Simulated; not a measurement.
# V4O8Li2, PBE +U: a self-consistent calculation at fixed positions

Program: an electronic-structure code (development build), plane waves with its own PAW datasets. The cell is a known structure type with other elements put in, at an estimated volume. It was generated, and needn't be a real material.

## Input

Lengths are in Å, energies in eV and positions fractional. Keys for the starting density, mixing and convergence are left out.

```yaml
crystal:
  lattice:
    - [0.0, 4.12715787, 4.12715787]
    - [4.12715787, 0.0, 4.12715787]
    - [4.12715787, 4.12715787, 0.0]
  atoms:
    - { symbol: V, position: [0.5, 0.5, 0.5] }
    - { symbol: V, position: [0.0, 0.5, 0.5] }
    - { symbol: V, position: [0.5, 0.5, 0.0] }
    - { symbol: V, position: [0.5, 0.0, 0.5] }
    - { symbol: O, position: [0.26147, 0.26147, 0.26147] }
    - { symbol: O, position: [0.28441, 0.73853, 0.73853] }
    - { symbol: O, position: [0.26147, 0.26147, 0.71559] }
    - { symbol: O, position: [0.73853, 0.28441, 0.73853] }
    - { symbol: O, position: [0.71559, 0.26147, 0.26147] }
    - { symbol: O, position: [0.73853, 0.73853, 0.73853] }
    - { symbol: O, position: [0.26147, 0.71559, 0.26147] }
    - { symbol: O, position: [0.73853, 0.73853, 0.28441] }
    - { symbol: Li, position: [0.125, 0.125, 0.125] }
    - { symbol: Li, position: [0.875, 0.875, 0.875] }
kpoints:
  mp_grid: { grid: [4, 4, 4], shift: [0.0, 0.0, 0.0] }
magnetization:
  spin_polarized: true
scf:
  occupations: { method: cold, width: 0.036 }
hamiltonian:
  pseudopotentials: { kind: paw }
  xc: pbe
  hubbard:
    projectors: all-electron-ortho-atomic
    sites: [{ species: V, l: d, u_eff: 1.35 }]
basis:
  ecutwfc: 420
```

## Result

- Free energy: -16606.5084 eV per cell, -1186.1792 eV per atom (its zero depends on the PAW datasets)
- Energy extrapolated to zero smearing: -16606.5086 eV per cell
- Valence electrons: 106
- k-points at the start of the run: 8
- Spin: collinear
- Total spin moment of the cell: about 6.0 μB

Electrons near each atom are the smooth valence density's integral over a sphere (radii in Å: V 1.40, O 0.95, Li 1.40). The spheres may overlap, only waves up to 11 Å⁻¹ are summed, and the values aren't ionic charges. The spin moments are the program's own, from other spheres that don't overlap.

| Atom | Electrons | Spin moment, μB |
|---|---|---|
| V 1 | 13.13 | 1.17 |
| V 2 | 13.13 | 1.17 |
| V 3 | 13.13 | 1.17 |
| V 4 | 13.13 | 1.17 |
| O 5 | 5.76 | -0.01 |
| O 6 | 5.76 | -0.01 |
| O 7 | 5.76 | -0.01 |
| O 8 | 5.76 | -0.01 |
| O 9 | 5.76 | -0.01 |
| O 10 | 5.76 | -0.01 |
| O 11 | 5.76 | -0.01 |
| O 12 | 5.76 | -0.01 |
| Li 13 | 3.65 | 0.01 |
| Li 14 | 3.65 | 0.01 |

Long-wave Fourier components of the smooth valence density, as its integral over the cell times exp(-iG·r), in electrons:

| h k l | d, Å | Re | Im |
|---|---|---|---|
| 0 0 1 | 4.766 | -22.2 | 0.00 |
| 0 1 0 | 4.766 | -22.2 | 0.00 |
| 1 0 0 | 4.766 | -22.2 | 0.00 |
| 1 1 1 | 4.766 | 22.2 | 0.00 |
| 1 2 1 | 2.918 | -4.59 | 0.00 |
| 2 1 1 | 2.918 | -4.59 | 0.00 |
| 0 1 -1 | 2.918 | 4.59 | 0.00 |
| 1 0 -1 | 2.918 | 4.59 | 0.00 |
| 1 1 2 | 2.918 | -4.59 | 0.00 |
| 1 -1 0 | 2.918 | 4.59 | 0.00 |
| 0 1 2 | 2.489 | -15.4 | 0.00 |
| 0 2 1 | 2.489 | -15.4 | 0.00 |
| 1 0 2 | 2.489 | -15.4 | 0.00 |
| 1 1 -1 | 2.489 | 15.4 | 0.00 |

This state isn't known to be the ground state.
